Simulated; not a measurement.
# Si2P2SCNH4I, r2SCAN: a self-consistent calculation at fixed positions

Program: an electronic-structure code (development build), plane waves with its own PAW datasets. The system is an isolated atom, molecule or cluster in a periodic box.

## Input

Lengths are in Å, energies in eV and positions fractional. Keys for the starting density, mixing and convergence are left out.

```yaml
crystal:
  lattice:
    - [14.620515, 0.0, 0.0]
    - [0.0, 12.493013, 0.0]
    - [0.0, 0.0, 14.317131]
  atoms:
    - { symbol: Si, position: [0.389752146, 0.505340445, 0.392542237] }
    - { symbol: P, position: [0.494240668, 0.473009145, 0.325668093] }
    - { symbol: P, position: [0.280950154, 0.535359791, 0.460921582] }
    - { symbol: S, position: [0.277481837, 0.502763559, 0.608388962] }
    - { symbol: C, position: [0.350249261, 0.605132553, 0.643258709] }
    - { symbol: Si, position: [0.618633872, 0.408938021, 0.393044532] }
    - { symbol: "N", position: [0.712378716, 0.416650323, 0.345306615] }
    - { symbol: H, position: [0.327588784, 0.67526431, 0.604560911] }
    - { symbol: H, position: [0.414629109, 0.584692373, 0.629672803] }
    - { symbol: H, position: [0.343967183, 0.616661032, 0.716638248] }
    - { symbol: I, position: [0.603856795, 0.32473569, 0.551190593] }
    - { symbol: H, position: [0.722518163, 0.451756156, 0.283361752] }
kpoints:
  mp_grid: { grid: [1, 1, 1], shift: [0.0, 0.0, 0.0] }
magnetization:
  spin_polarized: false
scf:
  occupations: { method: fixed }
  lower_state_search: "off"
hamiltonian:
  pseudopotentials: { kind: paw }
  xc: r2scan
basis:
  ecutwfc: 500
```

## Result

- Free energy: -11925.4880 eV per cell, -993.7907 eV per atom (its zero depends on the PAW datasets)
- Valence electrons: 54
- k-points at the start of the run: 1
- Spin: not polarised

Electrons near each atom are the smooth valence density's integral over a sphere (radii in Å: Si 1.40, P 1.39, S 1.32, C 1.06, N 1.02, H 0.66, I 1.40). The spheres may overlap, only waves up to 11 Å⁻¹ are summed, and the values aren't ionic charges.

| Atom | Electrons |
|---|---|
| Si 1 | 4.06 |
| P 2 | 4.93 |
| P 3 | 4.86 |
| S 4 | 5.62 |
| C 5 | 4.74 |
| Si 6 | 4.41 |
| N 7 | 5.23 |
| H 8 | 0.88 |
| H 9 | 1.01 |
| H 10 | 0.90 |
| I 11 | 15.08 |
| H 12 | 0.97 |

Long-wave Fourier components of the smooth valence density, as its integral over the cell times exp(-iG·r), in electrons:

| h k l | d, Å | Re | Im |
|---|---|---|---|
| 1 0 0 | 14.620 | -30.8 | 0.09 |
| 0 0 1 | 14.317 | -40.0 | -1.03 |
| 0 1 0 | 12.493 | -39.4 | -14.6 |
| 1 0 1 | 10.229 | 31.1 | 0.46 |
| 1 0 -1 | 10.229 | 14.9 | -1.40 |
| 1 1 0 | 9.498 | 37.9 | 15.8 |
| 1 -1 0 | 9.498 | 3.85 | -6.67 |
| 0 1 1 | 9.413 | 25.3 | 16.8 |
| 0 1 -1 | 9.413 | 30.6 | 9.37 |
| 1 1 1 | 7.915 | -35.4 | -15.4 |
| 1 1 -1 | 7.915 | -20.4 | -13.3 |
| 1 -1 1 | 7.915 | -9.26 | 1.31 |
| 1 -1 -1 | 7.915 | 6.77 | 11.5 |
| 2 0 0 | 7.310 | -6.39 | -7.68 |

This state isn't known to be the ground state.
